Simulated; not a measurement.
# Mg4O4H4F4, r2SCAN: a self-consistent calculation at fixed positions

Program: an electronic-structure code (development build), plane waves with its own PAW datasets. The cell is a known structure type with other elements put in, at an estimated volume, with no exact symmetry. It was generated, and needn't be a real material.

## Input

Lengths are in Å, energies in eV and positions fractional. Keys for the starting density, mixing and convergence are left out.

```yaml
crystal:
  lattice:
    - [10.00211948, 0.0983518, 0.01804431]
    - [0.02982895, 3.06239734, 0.03156281]
    - [0.00832991, 0.04803796, 4.80018869]
  atoms:
    - { symbol: Mg, position: [0.130205, 0.75213, 0.517167] }
    - { symbol: Mg, position: [0.366289, 0.253317, 0.013449] }
    - { symbol: Mg, position: [0.638216, 0.743411, 0.991193] }
    - { symbol: Mg, position: [0.868095, 0.252569, 0.487328] }
    - { symbol: O, position: [0.453544, 0.742382, 0.776155] }
    - { symbol: O, position: [0.047964, 0.250997, 0.280513] }
    - { symbol: O, position: [0.94885, 0.749881, 0.720723] }
    - { symbol: O, position: [0.548954, 0.247333, 0.221567] }
    - { symbol: H, position: [0.92322, 0.751624, 0.90982] }
    - { symbol: H, position: [0.580803, 0.251085, 0.416176] }
    - { symbol: H, position: [0.423176, 0.748031, 0.585059] }
    - { symbol: H, position: [0.075402, 0.26216, 0.092708] }
    - { symbol: F, position: [0.206483, 0.236659, 0.755618] }
    - { symbol: F, position: [0.294845, 0.750878, 0.253081] }
    - { symbol: F, position: [0.698958, 0.25388, 0.759696] }
    - { symbol: F, position: [0.797441, 0.752063, 0.248764] }
kpoints:
  mp_grid: { grid: [2, 6, 4], shift: [0.5, 0.5, 0.5] }
magnetization:
  spin_polarized: false
scf:
  occupations: { method: fermi_dirac }
  lower_state_search: "off"
hamiltonian:
  pseudopotentials: { kind: paw }
  xc: r2scan
basis:
  ecutwfc: 500
```

## Result

- Free energy: -13302.3092 eV per cell, -831.3943 eV per atom (its zero depends on the PAW datasets)
- Energy extrapolated to zero smearing: -13302.3092 eV per cell
- Valence electrons: 96
- k-points at the start of the run: 24
- Spin: not polarised

Electrons near each atom are the smooth valence density's integral over a sphere (radii in Å: Mg 1.40, O 0.95, H 0.66, F 0.96). The spheres may overlap, only waves up to 11 Å⁻¹ are summed, and the values aren't ionic charges.

| Atom | Electrons |
|---|---|
| Mg 1 | 9.60 |
| Mg 2 | 9.60 |
| Mg 3 | 9.72 |
| Mg 4 | 9.62 |
| O 5 | 5.93 |
| O 6 | 5.97 |
| O 7 | 5.98 |
| O 8 | 5.92 |
| H 9 | 1.12 |
| H 10 | 1.00 |
| H 11 | 1.05 |
| H 12 | 1.12 |
| F 13 | 6.79 |
| F 14 | 6.79 |
| F 15 | 6.80 |
| F 16 | 6.79 |

Long-wave Fourier components of the smooth valence density, as its integral over the cell times exp(-iG·r), in electrons:

| h k l | d, Å | Re | Im |
|---|---|---|---|
| 1 0 0 | 10.001 | 0.15 | 0.33 |
| 2 0 0 | 5.000 | -5.16 | -0.07 |
| 0 0 1 | 4.799 | 0.37 | 0.00 |
| 1 0 1 | 4.332 | -23.0 | 0.28 |
| 1 0 -1 | 4.322 | -23.4 | 0.59 |
| 2 0 1 | 3.468 | 1.70 | -0.27 |
| 2 0 -1 | 3.457 | -4.60 | -0.49 |
| 3 0 0 | 3.333 | 0.92 | 0.49 |
| 0 1 0 | 3.062 | -0.24 | 0.02 |
| 1 1 0 | 2.943 | 0.14 | -0.20 |
| 1 -1 0 | 2.912 | 0.95 | -1.17 |
| 3 0 1 | 2.742 | 20.1 | -0.45 |
| 3 0 -1 | 2.734 | 20.7 | -0.35 |
| 2 1 0 | 2.634 | 3.83 | -0.63 |

This state isn't known to be the ground state.
